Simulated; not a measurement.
# Sn2Cd2S8Li4, r2SCAN: a self-consistent calculation at fixed positions

Program: an electronic-structure code (development build), plane waves with its own PAW datasets. The cell is strained, with displaced atoms. It was generated, and needn't be a real material.

## Input

Lengths are in Å, energies in eV and positions fractional. Keys for the starting density, mixing and convergence are left out.

```yaml
crystal:
  lattice:
    - [7.786324, -0.054781, 0.112172]
    - [-0.047984, 6.87047, 0.126361]
    - [0.091489, 0.11766, 6.340435]
  atoms:
    - { symbol: Sn, position: [0.522772, 0.172246, 0.820239] }
    - { symbol: Sn, position: [0.975341, 0.773414, 0.306383] }
    - { symbol: Cd, position: [0.507642, 0.877971, 0.25814] }
    - { symbol: Cd, position: [0.031493, 0.169547, 0.806745] }
    - { symbol: S, position: [0.504071, 0.161291, 0.202058] }
    - { symbol: S, position: [0.013556, 0.834182, 0.624886] }
    - { symbol: S, position: [0.536949, 0.809653, 0.709872] }
    - { symbol: S, position: [0.972423, 0.161742, 0.168629] }
    - { symbol: S, position: [0.24735, 0.37254, 0.700323] }
    - { symbol: S, position: [0.23745, 0.651648, 0.188956] }
    - { symbol: S, position: [0.746788, 0.372404, 0.667119] }
    - { symbol: S, position: [0.744368, 0.653379, 0.161195] }
    - { symbol: Li, position: [0.223808, 0.347177, 0.243681] }
    - { symbol: Li, position: [0.270807, 0.660494, 0.801567] }
    - { symbol: Li, position: [0.755675, 0.309275, 0.353716] }
    - { symbol: Li, position: [0.752528, 0.645936, 0.787] }
kpoints:
  mp_grid: { grid: [3, 3, 3], shift: [0.5, 0.0, 0.5] }
magnetization:
  spin_polarized: false
scf:
  occupations: { method: cold, width: 0.0214 }
  lower_state_search: "off"
hamiltonian:
  pseudopotentials: { kind: paw }
  xc: r2scan
basis:
  ecutwfc: 500
```

## Result

- Free energy: -36690.6061 eV per cell, -2293.1629 eV per atom (its zero depends on the PAW datasets)
- Energy extrapolated to zero smearing: -36690.6061 eV per cell
- Valence electrons: 128
- k-points at the start of the run: 14
- Spin: not polarised

Electrons near each atom are the smooth valence density's integral over a sphere (radii in Å: Sn 1.40, Cd 1.40, S 1.32, Li 1.40). The spheres may overlap, only waves up to 11 Å⁻¹ are summed, and the values aren't ionic charges.

| Atom | Electrons |
|---|---|
| Sn 1 | 12.17 |
| Sn 2 | 12.69 |
| Cd 3 | 19.18 |
| Cd 4 | 18.95 |
| S 5 | 5.91 |
| S 6 | 5.61 |
| S 7 | 5.30 |
| S 8 | 5.42 |
| S 9 | 5.44 |
| S 10 | 5.48 |
| S 11 | 5.49 |
| S 12 | 5.53 |
| Li 13 | 3.01 |
| Li 14 | 3.13 |
| Li 15 | 3.28 |
| Li 16 | 3.54 |

Long-wave Fourier components of the smooth valence density, as the integral over the cell of the density times exp(-iG·r), in electrons:

| h k l | d, Å | Re | Im |
|---|---|---|---|
| 1 0 0 | 7.783 | 0.22 | 2.85 |
| 0 1 0 | 6.866 | 20.9 | -0.75 |
| 0 0 1 | 6.335 | 5.89 | -1.74 |
| 1 -1 0 | 5.187 | -3.95 | 7.65 |
| 1 1 0 | 5.112 | -10.5 | -5.62 |
| 1 0 1 | 4.985 | 0.67 | 8.28 |
| 1 0 -1 | 4.845 | -6.47 | -13.3 |
| 0 1 1 | 4.745 | 38.6 | -16.2 |
| 0 1 -1 | 4.572 | -31.0 | -7.77 |
| 1 1 1 | 4.073 | 5.07 | 7.16 |
| 1 -1 -1 | 4.031 | 3.54 | -7.74 |
| 1 -1 1 | 3.997 | -0.24 | 21.0 |
| 2 0 0 | 3.892 | 38.9 | -9.51 |
| 1 1 -1 | 3.890 | -8.41 | -17.5 |

This state isn't known to be the ground state.
